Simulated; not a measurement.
# ReCo, PBE: a self-consistent calculation at fixed positions

Program: an electronic-structure code (development build), plane waves with its own PAW datasets. The cell is a known structure type with other elements put in, at an estimated volume. It was generated, and needn't be a real material.

## Input

Lengths are in Å, energies in eV and positions fractional. Keys for the starting density, mixing and convergence are left out.

```yaml
crystal:
  lattice:
    - [2.976053, 0.0, 0.0]
    - [0.0, 2.976053, 0.0]
    - [0.0, 0.0, 2.976053]
  atoms:
    - { symbol: Re, position: [0.0, 0.0, 0.0] }
    - { symbol: Co, position: [0.5, 0.5, 0.5] }
kpoints:
  mp_grid: { grid: [6, 6, 6], shift: [0.0, 0.0, 0.0] }
magnetization:
  spin_polarized: false
scf:
  occupations: { method: fermi_dirac, width: 0.0182 }
  lower_state_search: "off"
hamiltonian:
  pseudopotentials: { kind: paw }
  xc: pbe
basis:
  ecutwfc: 420
```

## Result

- Free energy: -15993.4072 eV per cell, -7996.7036 eV per atom (its zero depends on the PAW datasets)
- Energy extrapolated to zero smearing: -15993.4038 eV per cell
- Valence electrons: 32
- k-points at the start of the run: 20
- Spin: not polarised

Electrons near each atom are the smooth valence density's integral over a sphere (radii in Å: Re 1.40, Co 1.39). The spheres may overlap, only waves up to 11 Å⁻¹ are summed, and the values aren't ionic charges.

| Atom | Electrons |
|---|---|
| Re 1 | 13.77 |
| Co 2 | 17.24 |

Long-wave Fourier components of the smooth valence density, as its integral over the cell times exp(-iG·r), in electrons:

| h k l | d, Å | Re | Im |
|---|---|---|---|
| 0 0 1 | 2.976 | -4.44 | 0.00 |
| 0 1 0 | 2.976 | -4.44 | 0.00 |
| 1 0 0 | 2.976 | -4.44 | 0.00 |
| 0 1 1 | 2.104 | 14.9 | 0.00 |
| 0 1 -1 | 2.104 | 14.9 | 0.00 |
| 1 0 1 | 2.104 | 14.9 | 0.00 |
| 1 0 -1 | 2.104 | 14.9 | 0.00 |
| 1 1 0 | 2.104 | 14.9 | 0.00 |
| 1 -1 0 | 2.104 | 14.9 | 0.00 |
| 1 1 1 | 1.718 | -4.93 | 0.00 |
| 1 1 -1 | 1.718 | -4.93 | 0.00 |
| 1 -1 1 | 1.718 | -4.93 | 0.00 |
| 1 -1 -1 | 1.718 | -4.93 | 0.00 |
| 0 0 2 | 1.488 | 9.22 | 0.00 |

This state isn't known to be the ground state.
